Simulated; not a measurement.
# Tl2I2Ga, r2SCAN: a self-consistent calculation at fixed positions

Program: an electronic-structure code (development build), plane waves with its own PAW datasets. The cell is a crystal's, with a point defect. It was generated, and needn't be a real material.

## Input

Lengths are in Å, energies in eV and positions fractional. Keys for the starting density, mixing and convergence are left out.

```yaml
crystal:
  lattice:
    - [4.753924, 0.039422, 0.053698]
    - [2.321382, -6.835475, 0.027749]
    - [-0.061538, 0.000732, -5.256809]
  atoms:
    - { symbol: Tl, position: [0.402027, 0.201606, 0.756277] }
    - { symbol: Tl, position: [0.612287, 0.803466, 0.264916] }
    - { symbol: I, position: [0.131823, 0.723947, 0.756118] }
    - { symbol: I, position: [0.867271, 0.288096, 0.233427] }
    - { symbol: Ga, position: [0.257512, 0.524652, 0.310757] }
kpoints:
  mp_grid: { grid: [4, 3, 4], shift: [0.0, 0.0, 0.5] }
magnetization:
  spin_polarized: false
scf:
  occupations: { method: fermi_dirac, width: 0.0606 }
  lower_state_search: "off"
hamiltonian:
  pseudopotentials: { kind: paw }
  xc: r2scan
basis:
  ecutwfc: 500
```

## Result

- Free energy: -41764.1302 eV per cell, -8352.8260 eV per atom (its zero depends on the PAW datasets)
- Energy extrapolated to zero smearing: -41764.1118 eV per cell
- Valence electrons: 73
- k-points at the start of the run: 24
- Spin: not polarised

Electrons near each atom are the smooth valence density's integral over a sphere (radii in Å: Tl 1.40, I 1.40, Ga 1.40). The spheres may overlap, only waves up to 11 Å⁻¹ are summed, and the values aren't ionic charges.

| Atom | Electrons |
|---|---|
| Tl 1 | 11.17 |
| Tl 2 | 11.19 |
| I 3 | 15.11 |
| I 4 | 15.08 |
| Ga 5 | 11.88 |

Long-wave Fourier components of the smooth valence density, as its integral over the cell times exp(-iG·r), in electrons:

| h k l | d, Å | Re | Im |
|---|---|---|---|
| 0 1 0 | 6.854 | -10.7 | 1.98 |
| 0 0 1 | 5.256 | -2.73 | -10.4 |
| 1 0 0 | 4.513 | 2.29 | -10.1 |
| 1 1 0 | 4.468 | 1.96 | 11.0 |
| 0 1 -1 | 4.172 | 9.44 | -12.8 |
| 0 1 1 | 4.170 | -2.81 | 7.75 |
| 1 0 -1 | 3.461 | -15.7 | 3.48 |
| 1 1 -1 | 3.441 | 18.6 | -2.98 |
| 0 2 0 | 3.427 | -23.9 | -1.04 |
| 1 0 1 | 3.388 | 18.5 | 3.55 |
| 1 1 1 | 3.368 | -17.1 | -4.26 |
| 1 -1 0 | 3.321 | -14.8 | 8.54 |
| 1 2 0 | 3.267 | -19.0 | -7.70 |
| 0 2 -1 | 2.872 | -16.9 | 9.45 |

This state isn't known to be the ground state.
